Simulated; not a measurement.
# NBrH4Pd2SmSi2, r2SCAN: a self-consistent calculation at fixed positions

Program: an electronic-structure code (development build), plane waves with its own PAW datasets. The cell is a stack of two films. It was generated, and needn't be a real material.

## Input

Lengths are in Å, energies in eV and positions fractional. Keys for the starting density, mixing and convergence are left out.

```yaml
crystal:
  lattice:
    - [4.13286, 0.001106, 0.022085]
    - [-0.001106, -4.160412, -0.012488]
    - [0.052237, 0.029539, 9.821854]
  atoms:
    - { symbol: "N", position: [0.27147, 0.476327, 0.364132] }
    - { symbol: Br, position: [0.779415, 0.906957, 0.155965] }
    - { symbol: H, position: [0.405428, 0.568373, 0.020121] }
    - { symbol: H, position: [0.119083, 0.231531, 0.032242] }
    - { symbol: H, position: [0.429497, 0.287042, 0.299257] }
    - { symbol: H, position: [0.123516, 0.610844, 0.313861] }
    - { symbol: Pd, position: [0.201075, 0.317235, 0.636815] }
    - { symbol: Pd, position: [0.684757, 0.808837, 0.641626] }
    - { symbol: Sm, position: [0.157702, 0.802526, 0.913205] }
    - { symbol: Si, position: [0.170164, 0.791823, 0.499607] }
    - { symbol: Si, position: [0.674944, 0.345365, 0.771263] }
kpoints:
  mp_grid: { grid: [4, 4, 2], shift: [0.0, 0.5, 0.5] }
magnetization:
  spin_polarized: false
scf:
  occupations: { method: methfessel_paxton, width: 0.0133 }
hamiltonian:
  pseudopotentials: { kind: paw }
  xc: r2scan
basis:
  ecutwfc: 500
```

## Result

- Free energy: -26744.6002 eV per cell, -2431.3273 eV per atom (its zero depends on the PAW datasets)
- Energy extrapolated to zero smearing: -26744.6002 eV per cell
- Valence electrons: 76
- k-points at the start of the run: 16
- Spin: not polarised

Electrons near each atom are the smooth valence density's integral over a sphere (radii in Å: N 1.02, Br 1.40, H 0.66, Pd 1.40, Sm 1.40, Si 1.40). The spheres may overlap, only waves up to 11 Å⁻¹ are summed, and the values aren't ionic charges.

| Atom | Electrons |
|---|---|
| N 1 | 5.16 |
| Br 2 | 6.06 |
| H 3 | 0.65 |
| H 4 | 0.57 |
| H 5 | 0.64 |
| H 6 | 1.07 |
| Pd 7 | 17.47 |
| Pd 8 | 17.50 |
| Sm 9 | 13.78 |
| Si 10 | 3.54 |
| Si 11 | 3.52 |

Long-wave Fourier components of the smooth valence density, as its integral over the cell times exp(-iG·r), in electrons:

| h k l | d, Å | Re | Im |
|---|---|---|---|
| 0 0 1 | 9.821 | -10.7 | 26.5 |
| 0 0 2 | 4.911 | -1.77 | -18.2 |
| 0 1 0 | 4.160 | 0.31 | 12.1 |
| 1 0 0 | 4.133 | 4.79 | -11.2 |
| 0 1 -1 | 3.839 | 10.1 | 6.73 |
| 1 0 1 | 3.824 | 8.07 | -0.16 |
| 0 1 1 | 3.823 | 3.85 | 9.19 |
| 1 0 -1 | 3.795 | 2.78 | -2.13 |
| 0 0 3 | 3.274 | 21.3 | 17.5 |
| 0 1 -2 | 3.184 | 6.70 | 7.72 |
| 1 0 2 | 3.179 | 16.2 | -2.92 |
| 0 1 2 | 3.165 | -3.64 | 1.22 |
| 1 0 -2 | 3.146 | -8.67 | -11.4 |
| 1 -1 0 | 2.933 | 13.9 | 13.5 |

This state isn't known to be the ground state.
